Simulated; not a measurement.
# H2V, r2SCAN: a self-consistent calculation at fixed positions

Program: an electronic-structure code (development build), plane waves with its own PAW datasets. The cell is a known structure type with other elements put in, then strained and with its atoms displaced. It was generated, and needn't be a real material.

## Input

Lengths are in Å, energies in eV and positions fractional. Keys for the starting density, mixing and convergence are left out.

```yaml
crystal:
  lattice:
    - [-0.066525, 2.37651, 2.305122]
    - [2.387259, -0.082095, 2.320692]
    - [2.358805, 2.363626, -0.05364]
  atoms:
    - { symbol: H, position: [0.206827, 0.219919, 0.264757] }
    - { symbol: H, position: [0.685577, 0.818531, 0.774452] }
    - { symbol: V, position: [0.916919, 0.017762, 0.061588] }
kpoints:
  mp_grid: { grid: [6, 6, 6], shift: [0.0, 0.0, 0.0] }
magnetization:
  spin_polarized: false
scf:
  occupations: { method: fermi_dirac, width: 0.1195 }
  lower_state_search: "off"
hamiltonian:
  pseudopotentials: { kind: paw }
  xc: r2scan
basis:
  ecutwfc: 500
```

## Result

- Free energy: -2948.3783 eV per cell, -982.7928 eV per atom (its zero depends on the PAW datasets)
- Energy extrapolated to zero smearing: -2948.3162 eV per cell
- Valence electrons: 15
- k-points at the start of the run: 112
- Spin: not polarised

Electrons near each atom are the smooth valence density's integral over a sphere (radii in Å: H 0.66, V 1.40). The spheres may overlap, only waves up to 11 Å⁻¹ are summed, and the values aren't ionic charges.

| Atom | Electrons |
|---|---|
| H 1 | 0.66 |
| H 2 | 0.66 |
| V 3 | 11.83 |

Long-wave Fourier components of the smooth valence density, as its integral over the cell times exp(-iG·r), in electrons:

| h k l | d, Å | Re | Im |
|---|---|---|---|
| 0 1 0 | 2.801 | 8.19 | -0.92 |
| 1 0 0 | 2.776 | 6.65 | 3.86 |
| 0 0 1 | 2.760 | 7.19 | -2.94 |
| 1 1 1 | 2.676 | 7.14 | 0.14 |
| 1 0 1 | 2.409 | 5.75 | 0.68 |
| 0 1 1 | 2.405 | 5.03 | -3.07 |
| 1 1 0 | 2.339 | 5.13 | 2.47 |
| 1 -1 0 | 1.737 | 4.45 | 3.12 |
| 0 1 -1 | 1.703 | 5.15 | 1.27 |
| 1 0 -1 | 1.691 | 3.44 | 3.93 |
| 1 1 2 | 1.669 | 4.80 | -1.60 |
| 1 2 1 | 1.663 | 5.00 | -0.40 |
| 2 1 1 | 1.654 | 4.35 | 2.56 |
| 1 -1 1 | 1.474 | 3.42 | 0.84 |

This state isn't known to be the ground state.
